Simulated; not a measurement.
# Cl4Se4, a composed functional: a self-consistent calculation at fixed positions

Program: an electronic-structure code (development build), plane waves with its own PAW datasets. The cell is a known structure type with other elements put in, then strained and with its atoms displaced. It was generated, and needn't be a real material.

## Input

Lengths are in Å, energies in eV and positions fractional. Keys for the starting density, mixing and convergence are left out.

```yaml
crystal:
  lattice:
    - [-13.026429, 0.151367, 0.068213]
    - [0.024822, -3.305721, 2.533711]
    - [-0.051344, 3.333825, 2.570083]
  atoms:
    - { symbol: Cl, position: [0.835221, 0.924446, 0.039065] }
    - { symbol: Cl, position: [0.166119, 0.060344, 0.931158] }
    - { symbol: Cl, position: [0.669589, 0.429055, 0.585266] }
    - { symbol: Cl, position: [0.336285, 0.539163, 0.466741] }
    - { symbol: Se, position: [0.949199, 0.174206, 0.407992] }
    - { symbol: Se, position: [0.058665, 0.415365, 0.181211] }
    - { symbol: Se, position: [0.559467, 0.695066, 0.903231] }
    - { symbol: Se, position: [0.466644, 0.93274, 0.713117] }
kpoints:
  mp_grid: { grid: [2, 5, 5], shift: [0.5, 0.5, 0.5] }
magnetization:
  spin_polarized: false
scf:
  occupations: { method: fermi_dirac }
  lower_state_search: "off"
hamiltonian:
  pseudopotentials: { kind: paw }
  xc:
    exchange: { pbe: { weight: 1.0, kappa: 0.804, mu: 0.2257 } }
    correlation: pbesol
basis:
  ecutwfc: 420
```

## Result

- Free energy: -26248.2162 eV per cell, -3281.0270 eV per atom (its zero depends on the PAW datasets)
- Energy extrapolated to zero smearing: -26248.2160 eV per cell
- Valence electrons: 92
- k-points at the start of the run: 25
- Spin: not polarised

Electrons near each atom are the smooth valence density's integral over a sphere (radii in Å: Cl 1.28, Se 1.40). The spheres may overlap, only waves up to 11 Å⁻¹ are summed, and the values aren't ionic charges.

| Atom | Electrons |
|---|---|
| Cl 1 | 6.20 |
| Cl 2 | 6.27 |
| Cl 3 | 6.32 |
| Cl 4 | 6.13 |
| Se 5 | 15.25 |
| Se 6 | 15.37 |
| Se 7 | 15.90 |
| Se 8 | 15.59 |

Long-wave Fourier components of the smooth valence density, as the integral over the cell of the density times exp(-iG·r), in electrons:

| h k l | d, Å | Re | Im |
|---|---|---|---|
| 1 0 0 | 13.023 | -0.31 | 1.78 |
| 2 0 0 | 6.512 | 34.1 | -4.64 |
| 3 0 0 | 4.341 | -2.81 | 2.64 |
| 0 0 1 | 4.067 | 2.35 | 3.35 |
| 0 1 0 | 4.025 | 1.82 | -0.98 |
| 1 0 1 | 3.907 | -5.37 | -35.6 |
| 1 0 -1 | 3.858 | -0.90 | 35.2 |
| 1 -1 0 | 3.852 | -0.66 | 33.1 |
| 1 1 0 | 3.839 | -5.79 | -29.5 |
| 2 0 1 | 3.485 | 1.86 | -15.8 |
| 2 -1 0 | 3.433 | 1.50 | 16.2 |
| 2 0 -1 | 3.416 | -1.13 | -18.1 |
| 2 1 0 | 3.415 | 6.30 | 16.3 |
| 0 1 -1 | 3.319 | 18.8 | 1.09 |

This state isn't known to be the ground state.
